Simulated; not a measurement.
# C4O8, r2SCAN: a self-consistent calculation at fixed positions

Program: an electronic-structure code (development build), plane waves with its own PAW datasets. The cell is strained, with displaced atoms. It was generated, and needn't be a real material.

## Input

Lengths are in Å, energies in eV and positions fractional. Keys for the starting density, mixing and convergence are left out.

```yaml
crystal:
  lattice:
    - [5.8827413, -0.05022367, -0.00150176]
    - [-0.05022367, 5.56275159, -0.00133457]
    - [-0.00150176, -0.00133457, 5.67518947]
  atoms:
    - { symbol: C, position: [0.98848439, 0.0235737, 0.97440272] }
    - { symbol: C, position: [0.49647281, 0.00705525, 0.50468953] }
    - { symbol: C, position: [0.505289, 0.50621447, 0.00941971] }
    - { symbol: C, position: [0.97730412, 0.52234257, 0.50087728] }
    - { symbol: O, position: [0.11973272, 0.12234327, 0.12280084] }
    - { symbol: O, position: [0.37593735, 0.88571608, 0.61665652] }
    - { symbol: O, position: [0.62275161, 0.4014129, 0.90407622] }
    - { symbol: O, position: [0.87495063, 0.6057906, 0.38297727] }
    - { symbol: O, position: [0.89554905, 0.90738556, 0.88656945] }
    - { symbol: O, position: [0.60929201, 0.10413747, 0.40194459] }
    - { symbol: O, position: [0.39051281, 0.59612242, 0.10870968] }
    - { symbol: O, position: [0.09363384, 0.39420248, 0.6217289] }
kpoints:
  mp_grid: { grid: [3, 3, 3], shift: [0.0, 0.0, 0.5] }
magnetization:
  spin_polarized: false
scf:
  occupations: { method: fermi_dirac, width: 0.1115 }
  lower_state_search: "off"
hamiltonian:
  pseudopotentials: { kind: paw }
  xc: r2scan
basis:
  ecutwfc: 500
```

## Result

- Free energy: -5543.1715 eV per cell, -461.9310 eV per atom (its zero depends on the PAW datasets)
- Energy extrapolated to zero smearing: -5543.1715 eV per cell
- Valence electrons: 64
- k-points at the start of the run: 14
- Spin: not polarised

Electrons near each atom are the smooth valence density's integral over a sphere (radii in Å: C 1.06, O 0.95). The spheres may overlap, only waves up to 11 Å⁻¹ are summed, and the values aren't ionic charges.

| Atom | Electrons |
|---|---|
| C 1 | 6.63 |
| C 2 | 6.79 |
| C 3 | 7.28 |
| C 4 | 6.61 |
| O 5 | 5.87 |
| O 6 | 6.06 |
| O 7 | 6.21 |
| O 8 | 6.33 |
| O 9 | 6.43 |
| O 10 | 6.31 |
| O 11 | 6.36 |
| O 12 | 5.96 |

Long-wave Fourier components of the smooth valence density, as its integral over the cell times exp(-iG·r), in electrons:

| h k l | d, Å | Re | Im |
|---|---|---|---|
| 1 0 0 | 5.882 | 0.46 | 0.93 |
| 0 0 1 | 5.675 | 0.28 | 0.47 |
| 0 1 0 | 5.562 | -0.66 | -0.77 |
| 1 0 -1 | 4.085 | -0.27 | -1.63 |
| 1 0 1 | 4.083 | -0.12 | 0.89 |
| 1 -1 0 | 4.077 | 0.12 | -0.27 |
| 1 1 0 | 4.006 | 0.41 | -2.25 |
| 0 1 -1 | 3.973 | -0.75 | -2.40 |
| 0 1 1 | 3.971 | -1.72 | -0.02 |
| 1 -1 -1 | 3.311 | 26.8 | 3.04 |
| 1 -1 1 | 3.311 | 25.4 | -0.04 |
| 1 1 -1 | 3.274 | 25.2 | -1.09 |
| 1 1 1 | 3.272 | 25.5 | 0.61 |
| 2 0 0 | 2.941 | 12.8 | 1.00 |

This state isn't known to be the ground state.
